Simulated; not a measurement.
# GaN, r2SCAN: a self-consistent calculation at fixed positions

Program: an electronic-structure code (development build), plane waves with its own PAW datasets. The cell matches entry 1536825 of the Crystallography Open Database, at 1.033 times its volume per atom.

## Input

Lengths are in Å, energies in eV and positions fractional. Keys for the starting density, mixing and convergence are left out.

```yaml
crystal:
  lattice:
    - [0.0, 2.014329, 2.014329]
    - [2.014329, 0.0, 2.014329]
    - [2.014329, 2.014329, 0.0]
  atoms:
    - { symbol: Ga, position: [0.5, 0.5, 0.5] }
    - { symbol: "N", position: [0.0, 0.0, 0.0] }
kpoints:
  mp_grid: { grid: [8, 8, 8], shift: [0.0, 0.0, 0.0] }
magnetization:
  spin_polarized: false
scf:
  occupations: { method: fermi_dirac }
  lower_state_search: "off"
hamiltonian:
  pseudopotentials: { kind: paw }
  xc: r2scan
basis:
  ecutwfc: 500
```

## Result

- Free energy: -4175.1364 eV per cell, -2087.5682 eV per atom (its zero depends on the PAW datasets)
- Energy extrapolated to zero smearing: -4175.1364 eV per cell
- Valence electrons: 18
- k-points at the start of the run: 29
- Spin: not polarised

Electrons near each atom are the smooth valence density's integral over a sphere (radii in Å: Ga 1.40, N 1.02). The spheres may overlap, only waves up to 11 Å⁻¹ are summed, and the values aren't ionic charges.

| Atom | Electrons |
|---|---|
| Ga 1 | 13.11 |
| N 2 | 5.24 |

Long-wave Fourier components of the smooth valence density, as its integral over the cell times exp(-iG·r), in electrons:

| h k l | d, Å | Re | Im |
|---|---|---|---|
| 0 0 1 | 2.326 | -5.05 | 0.00 |
| 0 1 0 | 2.326 | -5.05 | 0.00 |
| 1 0 0 | 2.326 | -5.05 | 0.00 |
| 1 1 1 | 2.326 | -5.05 | 0.00 |
| 0 1 1 | 2.014 | 9.23 | 0.00 |
| 1 0 1 | 2.014 | 9.23 | 0.00 |
| 1 1 0 | 2.014 | 9.23 | 0.00 |
| 0 1 -1 | 1.424 | 6.02 | 0.00 |
| 1 0 -1 | 1.424 | 6.02 | 0.00 |
| 1 1 2 | 1.424 | 6.02 | 0.00 |
| 1 2 1 | 1.424 | 6.02 | 0.00 |
| 1 -1 0 | 1.424 | 6.02 | 0.00 |
| 2 1 1 | 1.424 | 6.02 | 0.00 |
| 0 1 2 | 1.215 | -3.81 | 0.00 |

This state isn't known to be the ground state.
